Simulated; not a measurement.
# MnF3K, HSE06: a self-consistent calculation at fixed positions

Program: an electronic-structure code (development build), plane waves with its own PAW datasets. The cell is strained, with displaced atoms. It was generated, and needn't be a real material.

## Input

Lengths are in Å, energies in eV and positions fractional. Keys for the starting density, mixing and convergence are left out.

```yaml
crystal:
  lattice:
    - [4.267286, 0.05766, -0.030909]
    - [0.05766, 4.323444, 0.030288]
    - [-0.030909, 0.030288, 4.226719]
  atoms:
    - { symbol: Mn, position: [0.488361, 0.497172, 0.501296], spin: 4.5 }
    - { symbol: F, position: [0.018119, 0.556338, 0.497375], spin: 0.0 }
    - { symbol: F, position: [0.495482, 0.988689, 0.546718], spin: 0.0 }
    - { symbol: F, position: [0.483251, 0.479468, 0.989198], spin: 0.0 }
    - { symbol: K, position: [0.997254, 0.023101, 0.02194], spin: 0.0 }
kpoints:
  mp_grid: { grid: [3, 3, 3], shift: [0, 0, 0] }
magnetization:
  spin_polarized: true
scf:
  occupations: { method: gaussian, width: 0.0104 }
hamiltonian:
  pseudopotentials: { kind: paw }
  xc: hse06
basis:
  ecutwfc: 420
```

## Result

The hybrid ran on the mesh above. Its free energy and density were then corrected to a 4×4×4 mesh, by adding the change that a PBE run showed between the two meshes.

- Free energy: -7866.9369 eV per cell, -1573.3874 eV per atom (its zero depends on the PAW datasets)
- Valence electrons: 45
- k-points at the start of the run: 14
- Spin: collinear
- Total spin moment of the cell: about 5.0 μB

Electrons near each atom are the smooth valence density's integral over a sphere (radii in Å: Mn 1.40, F 0.96, K 1.40). The spheres may overlap, only waves up to 11 Å⁻¹ are summed, and the values aren't ionic charges. The spin moments are the program's own, from other spheres that don't overlap.

| Atom | Electrons | Spin moment, μB |
|---|---|---|
| Mn 1 | 14.05 | 4.17 |
| F 2 | 6.75 | 0.06 |
| F 3 | 6.74 | 0.06 |
| F 4 | 6.76 | 0.06 |
| K 5 | 7.80 | 0.00 |

Long-wave Fourier components of the smooth valence density, as its integral over the cell times exp(-iG·r), in electrons:

| h k l | d, Å | Re | Im |
|---|---|---|---|
| 0 1 0 | 4.322 | -11.6 | 0.70 |
| 1 0 0 | 4.266 | -11.9 | -2.35 |
| 0 0 1 | 4.226 | -11.7 | 1.39 |
| 1 1 0 | 3.078 | 10.4 | 3.60 |
| 0 1 1 | 3.044 | 9.63 | -3.05 |
| 1 0 -1 | 3.025 | 9.53 | 3.93 |
| 0 1 -1 | 3.000 | 9.80 | -4.13 |
| 1 -1 0 | 2.996 | 9.87 | 0.16 |
| 1 0 1 | 2.980 | 9.62 | -1.81 |
| 1 1 -1 | 2.488 | 8.76 | -0.47 |
| 1 1 1 | 2.487 | 8.80 | -3.49 |
| 1 -1 -1 | 2.468 | 9.18 | 2.49 |
| 1 -1 1 | 2.421 | 9.00 | -0.48 |
| 0 2 0 | 2.161 | 23.3 | -1.76 |

This state isn't known to be the ground state.
